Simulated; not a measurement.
# Tm2S4Rb2, PBE: a self-consistent calculation at fixed positions

Program: an electronic-structure code (development build), plane waves with its own PAW datasets. The cell matches entry 4030788 of the Crystallography Open Database, at 0.966 times its volume per atom.

## Input

Lengths are in Å, energies in eV and positions fractional. Keys for the starting density, mixing and convergence are left out.

```yaml
crystal:
  lattice:
    - [0.0, 2.29467573, 15.05304671]
    - [-1.9872544, -1.14734775, 15.05304671]
    - [1.9872544, -1.14734775, 15.05304671]
  atoms:
    - { symbol: Tm, position: [0.25, 0.25, 0.25], spin: 2.0 }
    - { symbol: Tm, position: [0.75, 0.75, 0.75], spin: 2.0 }
    - { symbol: S, position: [0.11525, 0.11525, 0.11525] }
    - { symbol: S, position: [0.61525, 0.61525, 0.61525] }
    - { symbol: S, position: [0.38475, 0.38475, 0.38475] }
    - { symbol: S, position: [0.88475, 0.88475, 0.88475] }
    - { symbol: Rb, position: [0.0, 0.0, 0.0] }
    - { symbol: Rb, position: [0.5, 0.5, 0.5] }
kpoints:
  mp_grid: { grid: [5, 5, 5], shift: [0.5, 0.5, 0.5] }
magnetization:
  spin_polarized: true
scf:
  occupations: { method: fermi_dirac, width: 0.027 }
hamiltonian:
  pseudopotentials: { kind: paw }
  xc: pbe
basis:
  ecutwfc: 420
```

## Result

- Free energy: -35979.2828 eV per cell, -4497.4103 eV per atom (its zero depends on the PAW datasets)
- Energy extrapolated to zero smearing: -35979.2754 eV per cell
- Valence electrons: 88
- k-points at the start of the run: 63 (the crystal's symmetry wasn't imposed)
- Spin: collinear
- Total spin moment of the cell: about 3.9 μB

Electrons near each atom are the smooth valence density's integral over a sphere (radii in Å: Tm 1.40, S 1.32, Rb 1.40). The spheres may overlap, only waves up to 11 Å⁻¹ are summed, and the values aren't ionic charges. The spin moments are the program's own, from other spheres that don't overlap.

| Atom | Electrons | Spin moment, μB |
|---|---|---|
| Tm 1 | 20.78 | 1.70 |
| Tm 2 | 20.78 | 1.70 |
| S 3 | 5.40 | 0.08 |
| S 4 | 5.40 | 0.08 |
| S 5 | 5.40 | 0.08 |
| S 6 | 5.40 | 0.08 |
| Rb 7 | 7.50 | 0.01 |
| Rb 8 | 7.50 | 0.01 |

Long-wave Fourier components of the smooth valence density, as its integral over the cell times exp(-iG·r), in electrons:

| h k l | d, Å | Re | Im |
|---|---|---|---|
| 2 2 2 | 7.527 | -34.8 | 0.00 |
| 4 4 4 | 3.763 | 34.6 | 0.00 |
| 1 0 1 | 3.403 | -22.1 | 0.00 |
| 1 1 0 | 3.403 | -22.1 | 0.00 |
| 0 1 1 | 3.403 | -22.1 | 0.00 |
| 1 1 2 | 3.292 | 30.1 | 0.00 |
| 1 2 1 | 3.292 | 30.1 | 0.00 |
| 2 1 1 | 3.292 | 30.1 | 0.00 |
| 3 2 3 | 2.939 | 48.3 | 0.00 |
| 3 3 2 | 2.939 | 48.3 | 0.00 |
| 2 3 3 | 2.939 | 48.3 | 0.00 |
| 3 3 4 | 2.737 | -17.2 | 0.00 |
| 3 4 3 | 2.737 | -17.1 | 0.00 |
| 4 3 3 | 2.737 | -17.1 | 0.00 |

This state isn't known to be the ground state. An open f shell has many self-consistent states, and a run often ends in a higher one.
